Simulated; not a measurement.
# Pd3Tl3Y3, a composed functional: a self-consistent calculation at fixed positions

Program: an electronic-structure code (development build), plane waves with its own PAW datasets. The cell matches entry 1523613 of the Crystallography Open Database, at 1.010 times its volume per atom.

## Input

Lengths are in Å, energies in eV and positions fractional. Keys for the starting density, mixing and convergence are left out.

```yaml
crystal:
  lattice:
    - [7.77303105, 0.0, 0.0]
    - [-3.88651552, 6.73163751, 0.0]
    - [0.0, 0.0, 3.76311815]
  atoms:
    - { symbol: Pd, position: [0.0, 0.0, 0.5] }
    - { symbol: Tl, position: [0.245, 0.0, 0.0] }
    - { symbol: Tl, position: [0.755, 0.755, 0.0] }
    - { symbol: Tl, position: [0.0, 0.245, 0.0] }
    - { symbol: Pd, position: [0.3333, 0.6667, 0.0] }
    - { symbol: Pd, position: [0.6667, 0.3333, 0.0] }
    - { symbol: "Y", position: [0.585, 0.0, 0.5] }
    - { symbol: "Y", position: [0.415, 0.415, 0.5] }
    - { symbol: "Y", position: [0.0, 0.585, 0.5] }
kpoints:
  mp_grid: { grid: [3, 3, 5], shift: [0.0, 0.0, 0.0] }
magnetization:
  spin_polarized: false
scf:
  occupations: { method: cold, width: 0.1241 }
  lower_state_search: "off"
hamiltonian:
  pseudopotentials: { kind: paw }
  xc: { exchange: r2scan, correlation: pbe }
basis:
  ecutwfc: 500
```

## Result

- Free energy: -66909.9154 eV per cell, -7434.4350 eV per atom (its zero depends on the PAW datasets)
- Energy extrapolated to zero smearing: -66909.9068 eV per cell
- Valence electrons: 126
- k-points at the start of the run: 12
- Spin: not polarised

Electrons near each atom are the smooth valence density's integral over a sphere (radii in Å: Pd 1.40, Tl 1.40, Y 1.40). The spheres may overlap, only waves up to 11 Å⁻¹ are summed, and the values aren't ionic charges.

| Atom | Electrons |
|---|---|
| Pd 1 | 17.58 |
| Tl 2 | 11.49 |
| Tl 3 | 11.49 |
| Tl 4 | 11.49 |
| Pd 5 | 17.37 |
| Pd 6 | 17.37 |
| Y 7 | 8.80 |
| Y 8 | 8.80 |
| Y 9 | 8.80 |

Long-wave Fourier components of the smooth valence density, as its integral over the cell times exp(-iG·r), in electrons:

| h k l | d, Å | Re | Im |
|---|---|---|---|
| 1 -1 0 | 6.732 | 5.37 | 0.00 |
| 0 1 0 | 6.732 | 5.39 | 0.00 |
| 1 0 0 | 6.732 | 5.39 | 0.00 |
| 1 -2 0 | 3.886 | 24.9 | -4.27 |
| 2 -1 0 | 3.886 | 24.9 | 4.27 |
| 1 1 0 | 3.886 | 24.9 | -4.27 |
| 0 0 1 | 3.763 | 19.8 | 0.00 |
| 2 -2 0 | 3.366 | 3.76 | 0.00 |
| 0 2 0 | 3.366 | 3.74 | 0.00 |
| 2 0 0 | 3.366 | 3.74 | 0.00 |
| 1 -1 1 | 3.285 | -12.9 | 0.00 |
| 1 -1 -1 | 3.285 | -12.9 | 0.00 |
| 0 1 1 | 3.285 | -12.9 | 0.00 |
| 0 1 -1 | 3.285 | -12.9 | 0.00 |

This state isn't known to be the ground state.
